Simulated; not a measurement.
# MoS2, a composed functional: a self-consistent calculation at fixed positions

Program: an electronic-structure code (development build), plane waves with its own PAW datasets. The cell matches entry 9007661 of the Crystallography Open Database, at 0.995 times its volume per atom.

## Input

Lengths are in Å, energies in eV and positions fractional. Keys for the starting density, mixing and convergence are left out.

```yaml
crystal:
  lattice:
    - [1.5786169, 0.91141544, 6.11216706]
    - [-1.5786169, 0.91141544, 6.11216706]
    - [0.0, -1.82283088, 6.11216706]
  atoms:
    - { symbol: Mo, position: [0.0, 0.0, 0.0] }
    - { symbol: S, position: [0.2516, 0.2516, 0.2516] }
    - { symbol: S, position: [0.4151, 0.4151, 0.4151] }
kpoints:
  mp_grid: { grid: [7, 7, 7], shift: [0.0, 0.0, 0.0] }
magnetization:
  spin_polarized: false
scf:
  occupations: { method: tetrahedron }
  lower_state_search: "off"
hamiltonian:
  pseudopotentials: { kind: paw }
  xc: { exchange: { slater: 0.86, pbe: 0.14 }, correlation: pbe }
basis:
  ecutwfc: 420
```

## Result

- Free energy: -6541.4670 eV per cell, -2180.4890 eV per atom (its zero depends on the PAW datasets)
- Valence electrons: 26
- k-points at the start of the run: 44
- Spin: not polarised

Electrons near each atom are the smooth valence density's integral over a sphere (radii in Å: Mo 1.40, S 1.32). The spheres may overlap, only waves up to 11 Å⁻¹ are summed, and the values aren't ionic charges.

| Atom | Electrons |
|---|---|
| Mo 1 | 13.13 |
| S 2 | 5.51 |
| S 3 | 5.51 |

Long-wave Fourier components of the smooth valence density, as its integral over the cell times exp(-iG·r), in electrons:

| h k l | d, Å | Re | Im |
|---|---|---|---|
| 1 1 1 | 6.112 | 12.1 | 0.00 |
| 2 2 2 | 3.056 | 2.60 | 0.00 |
| 0 1 0 | 2.704 | 5.00 | -3.20 |
| 1 0 0 | 2.704 | 5.00 | -3.20 |
| 0 0 1 | 2.704 | 5.00 | -3.20 |
| 0 1 1 | 2.620 | 5.54 | 1.77 |
| 1 0 1 | 2.620 | 5.54 | 1.77 |
| 1 1 0 | 2.620 | 5.54 | 1.77 |
| 2 1 1 | 2.348 | 6.27 | 1.16 |
| 1 2 1 | 2.348 | 6.27 | 1.16 |
| 1 1 2 | 2.348 | 6.27 | 1.16 |
| 2 2 1 | 2.192 | 5.98 | -1.68 |
| 1 2 2 | 2.192 | 5.98 | -1.68 |
| 2 1 2 | 2.192 | 5.98 | -1.68 |

This state isn't known to be the ground state.
